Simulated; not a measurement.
# F8Ag2Na2, r2SCAN with spin-orbit coupling: a self-consistent calculation at fixed positions

Program: an electronic-structure code (development build), plane waves with its own PAW datasets. The cell is strained, with displaced atoms. It was generated, and needn't be a real material.

## Input

Lengths are in Å, energies in eV and positions fractional. Keys for the starting density, mixing and convergence are left out.

```yaml
crystal:
  lattice:
    - [0.015138, 5.437639, 0.03132]
    - [5.334745, 0.015138, -0.024879]
    - [2.698653, 2.696538, -5.237213]
  atoms:
    - { symbol: F, position: [0.801038, 0.304036, 0.750211] }
    - { symbol: F, position: [0.299556, 0.44853, 0.757558] }
    - { symbol: F, position: [0.421516, 0.944524, 0.764133] }
    - { symbol: F, position: [0.954333, 0.788635, 0.767856] }
    - { symbol: F, position: [0.694742, 0.539432, 0.241799] }
    - { symbol: F, position: [0.213085, 0.70098, 0.248421] }
    - { symbol: F, position: [0.060152, 0.23195, 0.244005] }
    - { symbol: F, position: [0.546885, 0.077664, 0.239368] }
    - { symbol: Ag, position: [0.48271, 0.980407, 0.013719] }
    - { symbol: Ag, position: [0.989102, 0.48365, 0.007761] }
    - { symbol: Na, position: [0.257585, 0.233597, 0.505088] }
    - { symbol: Na, position: [0.743319, 0.765359, 0.487112] }
kpoints:
  mp_grid: { grid: [4, 4, 4], shift: [0.5, 0.5, 0.0] }
magnetization:
  noncollinear: true
  spin_orbit: true
scf:
  occupations: { method: gaussian, width: 0.1715 }
hamiltonian:
  pseudopotentials: { kind: paw_fr }
  xc: r2scan
basis:
  ecutwfc: 500
```

## Result

- Free energy: -24645.0806 eV per cell, -2053.7567 eV per atom (its zero depends on the PAW datasets)
- Energy extrapolated to zero smearing: -24645.0806 eV per cell
- Valence electrons: 112
- k-points at the start of the run: 32
- Spin: spinor wavefunctions, with every site's spin moment under 0.01 μB

Electrons near each atom are the smooth valence density's integral over a sphere (radii in Å: F 0.96, Ag 1.40, Na 1.40). The spheres may overlap, only waves up to 11 Å⁻¹ are summed, and the values aren't ionic charges.

| Atom | Electrons |
|---|---|
| F 1 | 6.70 |
| F 2 | 6.75 |
| F 3 | 6.75 |
| F 4 | 6.80 |
| F 5 | 6.78 |
| F 6 | 6.84 |
| F 7 | 6.84 |
| F 8 | 6.75 |
| Ag 9 | 19.10 |
| Ag 10 | 19.53 |
| Na 11 | 8.39 |
| Na 12 | 8.26 |

Long-wave Fourier components of the smooth valence density, as the integral over the cell of the density times exp(-iG·r), in electrons:

| h k l | d, Å | Re | Im |
|---|---|---|---|
| 0 0 1 | 5.240 | 19.1 | -2.49 |
| 1 0 0 | 4.849 | -0.98 | -2.56 |
| 1 0 1 | 4.804 | 1.89 | 1.39 |
| 0 1 1 | 4.772 | -2.15 | 1.30 |
| 0 1 0 | 4.736 | -0.96 | -1.12 |
| 1 1 1 | 3.819 | -22.8 | -2.54 |
| 1 -1 0 | 3.797 | -25.2 | -1.12 |
| 1 -1 -1 | 3.096 | -39.8 | -1.48 |
| 1 1 0 | 3.088 | -37.9 | -5.65 |
| 1 1 2 | 3.084 | -40.4 | -1.89 |
| 1 -1 1 | 3.054 | -37.5 | 1.83 |
| 1 0 -1 | 2.954 | -0.60 | -2.21 |
| 0 1 2 | 2.935 | 0.13 | 1.22 |
| 1 0 2 | 2.924 | -0.71 | 2.62 |

This state isn't known to be the ground state.
